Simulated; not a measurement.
# Tb2O4, r2SCAN: a self-consistent calculation at fixed positions

Program: an electronic-structure code (development build), plane waves with its own PAW datasets. The cell is a known structure type with other elements put in, at an estimated volume. It was generated, and needn't be a real material.

## Input

Lengths are in Å, energies in eV and positions fractional. Keys for the starting density, mixing and convergence are left out.

```yaml
crystal:
  lattice:
    - [2.57623528, 2.57623528, 0.0]
    - [-2.57623528, 2.57623528, 0.0]
    - [0.0, 0.0, 5.15247055]
  atoms:
    - { symbol: Tb, position: [0.0, 0.0, 0.0], spin: 7.0 }
    - { symbol: Tb, position: [0.5, 0.5, 0.5], spin: -7.0 }
    - { symbol: O, position: [0.5, 0.0, 0.25] }
    - { symbol: O, position: [0.0, 0.5, 0.75] }
    - { symbol: O, position: [0.5, 0.0, 0.75] }
    - { symbol: O, position: [0.0, 0.5, 0.25] }
kpoints:
  mp_grid: { grid: [5, 5, 4], shift: [0.5, 0.5, 0.0] }
magnetization:
  spin_polarized: true
scf:
  occupations: { method: fermi_dirac }
hamiltonian:
  pseudopotentials: { kind: paw }
  xc: r2scan
basis:
  ecutwfc: 500
```

## Result

- Free energy: -22197.8666 eV per cell, -3699.6444 eV per atom (its zero depends on the PAW datasets)
- Energy extrapolated to zero smearing: -22197.8623 eV per cell
- Valence electrons: 62
- k-points at the start of the run: 18
- Spin: collinear
- Total spin moment of the cell: about 0.0 μB

Electrons near each atom are the smooth valence density's integral over a sphere (radii in Å: Tb 1.40, O 0.95). The spheres may overlap, only waves up to 11 Å⁻¹ are summed, and the values aren't ionic charges. The spin moments are the program's own, from other spheres that don't overlap.

| Atom | Electrons | Spin moment, μB |
|---|---|---|
| Tb 1 | 16.96 | 6.42 |
| Tb 2 | 16.96 | -6.42 |
| O 3 | 5.80 | 0.00 |
| O 4 | 5.80 | 0.00 |
| O 5 | 5.80 | 0.00 |
| O 6 | 5.80 | 0.00 |

Long-wave Fourier components of the smooth valence density, as its integral over the cell times exp(-iG·r), in electrons:

| h k l | d, Å | Re | Im |
|---|---|---|---|
| 0 1 1 | 2.975 | 22.6 | 0.00 |
| 0 1 -1 | 2.975 | 22.6 | 0.00 |
| 1 0 1 | 2.975 | 22.6 | 0.00 |
| 1 0 -1 | 2.975 | 22.6 | 0.00 |
| 1 1 0 | 2.576 | 3.59 | 0.00 |
| 1 -1 0 | 2.576 | 3.59 | 0.00 |
| 0 0 2 | 2.576 | 3.58 | 0.00 |
| 0 2 0 | 1.822 | 23.6 | 0.00 |
| 2 0 0 | 1.822 | 23.6 | 0.00 |
| 1 1 2 | 1.822 | 23.6 | 0.00 |
| 1 1 -2 | 1.822 | 23.6 | 0.00 |
| 1 -1 2 | 1.822 | 23.6 | 0.00 |
| 1 -1 -2 | 1.822 | 23.6 | 0.00 |
| 1 2 1 | 1.554 | 9.63 | 0.00 |

This state isn't known to be the ground state. An open f shell has many self-consistent states, and a run often ends in a higher one.
